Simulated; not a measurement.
# Bi2Na6, LDA: a self-consistent calculation at fixed positions

Program: an electronic-structure code (development build), plane waves with its own PAW datasets. The cell is a slab in vacuum. It was generated, and needn't be a real material.

## Input

Lengths are in Å, energies in eV and positions fractional. Keys for the starting density, mixing and convergence are left out.

```yaml
crystal:
  lattice:
    - [5.404685, 0.0, 0.0]
    - [-0.045558, -9.649786, 0.0]
    - [0.0, 0.0, 17.226572]
  atoms:
    - { symbol: Bi, position: [0.967733, 0.253636, 0.216532] }
    - { symbol: Bi, position: [0.441105, 0.734748, 0.133909] }
    - { symbol: Na, position: [0.923263, 0.265084, 0.041691] }
    - { symbol: Na, position: [0.934819, 0.752615, 0.047441] }
    - { symbol: Na, position: [0.940156, 0.594175, 0.233385] }
    - { symbol: Na, position: [0.376033, 0.077398, 0.130645] }
    - { symbol: Na, position: [0.909003, 0.897304, 0.223101] }
    - { symbol: Na, position: [0.371547, 0.425986, 0.14255] }
kpoints:
  mp_grid: { grid: [4, 2, 1], shift: [0.5, 0.5, 0.0] }
magnetization:
  spin_polarized: false
scf:
  occupations: { method: fermi_dirac, width: 0.0303 }
  lower_state_search: "off"
hamiltonian:
  pseudopotentials: { kind: paw }
  xc: lda
basis:
  ecutwfc: 420
```

## Result

- Free energy: -32971.4721 eV per cell, -4121.4340 eV per atom (its zero depends on the PAW datasets)
- Energy extrapolated to zero smearing: -32971.4721 eV per cell
- Valence electrons: 84
- k-points at the start of the run: 4
- Spin: not polarised

Electrons near each atom are the smooth valence density's integral over a sphere (radii in Å: Bi 1.40, Na 1.40). The spheres may overlap, only waves up to 11 Å⁻¹ are summed, and the values aren't ionic charges.

| Atom | Electrons |
|---|---|
| Bi 1 | 12.87 |
| Bi 2 | 12.92 |
| Na 3 | 8.25 |
| Na 4 | 8.24 |
| Na 5 | 8.22 |
| Na 6 | 8.24 |
| Na 7 | 8.21 |
| Na 8 | 8.31 |

Long-wave Fourier components of the smooth valence density, as its integral over the cell times exp(-iG·r), in electrons:

| h k l | d, Å | Re | Im |
|---|---|---|---|
| 0 0 1 | 17.227 | 43.9 | -61.4 |
| 0 1 0 | 9.650 | -2.70 | 2.01 |
| 0 0 2 | 8.613 | -18.8 | -50.2 |
| 0 1 1 | 8.419 | -0.09 | 4.92 |
| 0 1 -1 | 8.419 | -1.57 | 0.49 |
| 0 1 2 | 6.426 | 4.73 | 3.15 |
| 0 1 -2 | 6.426 | -1.92 | 1.44 |
| 0 0 3 | 5.742 | -27.1 | -3.27 |
| 1 0 0 | 5.405 | 17.3 | 0.58 |
| 1 0 1 | 5.157 | 2.65 | -14.5 |
| 1 0 -1 | 5.157 | 3.64 | 10.1 |
| 0 1 3 | 4.935 | 5.25 | -1.93 |
| 0 1 -3 | 4.935 | -4.22 | 0.29 |
| 0 2 0 | 4.825 | -24.2 | 0.10 |

This state isn't known to be the ground state.
